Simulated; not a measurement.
# Ir3PrTa2, PBE: a self-consistent calculation at fixed positions

Program: an electronic-structure code (development build), plane waves with its own PAW datasets. The cell is a known structure type with other elements put in, at an estimated volume. It was generated, and needn't be a real material.

## Input

Lengths are in Å, energies in eV and positions fractional. Keys for the starting density, mixing and convergence are left out.

```yaml
crystal:
  lattice:
    - [2.978471, 5.15886, 0.0]
    - [-2.978471, 5.15886, 0.0]
    - [0.0, 0.0, 3.354503]
  atoms:
    - { symbol: Ir, position: [0.5, 0.5, 0.5] }
    - { symbol: Ir, position: [0.5, 0.0, 0.5] }
    - { symbol: Ir, position: [0.0, 0.5, 0.5] }
    - { symbol: Pr, position: [0.0, 0.0, 0.0] }
    - { symbol: Ta, position: [0.3333, 0.3334, 0.0] }
    - { symbol: Ta, position: [0.6666, 0.6667, 0.0] }
kpoints:
  mp_grid: { grid: [4, 4, 5], shift: [0.0, 0.0, 0.0] }
magnetization:
  spin_polarized: false
scf:
  occupations: { method: fermi_dirac }
  lower_state_search: "off"
hamiltonian:
  pseudopotentials: { kind: paw }
  xc: pbe
basis:
  ecutwfc: 420
```

## Result

- Free energy: -62601.6643 eV per cell, -10433.6107 eV per atom (its zero depends on the PAW datasets)
- Energy extrapolated to zero smearing: -62601.3816 eV per cell
- Valence electrons: 90
- k-points at the start of the run: 21
- Spin: not polarised

Electrons near each atom are the smooth valence density's integral over a sphere (radii in Å: Ir 1.40, Pr 1.40, Ta 1.40). The spheres may overlap, only waves up to 11 Å⁻¹ are summed, and the values aren't ionic charges.

| Atom | Electrons |
|---|---|
| Ir 1 | 16.66 |
| Ir 2 | 16.66 |
| Ir 3 | 16.66 |
| Pr 4 | 10.47 |
| Ta 5 | 12.27 |
| Ta 6 | 12.27 |

Long-wave Fourier components of the smooth valence density, as its integral over the cell times exp(-iG·r), in electrons:

| h k l | d, Å | Re | Im |
|---|---|---|---|
| 0 1 0 | 5.159 | -14.7 | 0.00 |
| 1 0 0 | 5.159 | -14.7 | 0.00 |
| 1 1 0 | 5.159 | -14.7 | 0.00 |
| 0 0 1 | 3.354 | -11.7 | 0.00 |
| 1 -1 0 | 2.978 | 8.62 | 0.01 |
| 1 2 0 | 2.978 | 8.62 | 0.00 |
| 2 1 0 | 2.978 | 8.62 | 0.00 |
| 0 1 1 | 2.812 | 8.27 | 0.00 |
| 0 1 -1 | 2.812 | 8.27 | 0.00 |
| 1 0 1 | 2.812 | 8.27 | 0.00 |
| 1 0 -1 | 2.812 | 8.27 | 0.00 |
| 1 1 1 | 2.812 | 8.28 | 0.00 |
| 1 1 -1 | 2.812 | 8.28 | 0.00 |
| 0 2 0 | 2.579 | 24.3 | 0.00 |

This state isn't known to be the ground state.
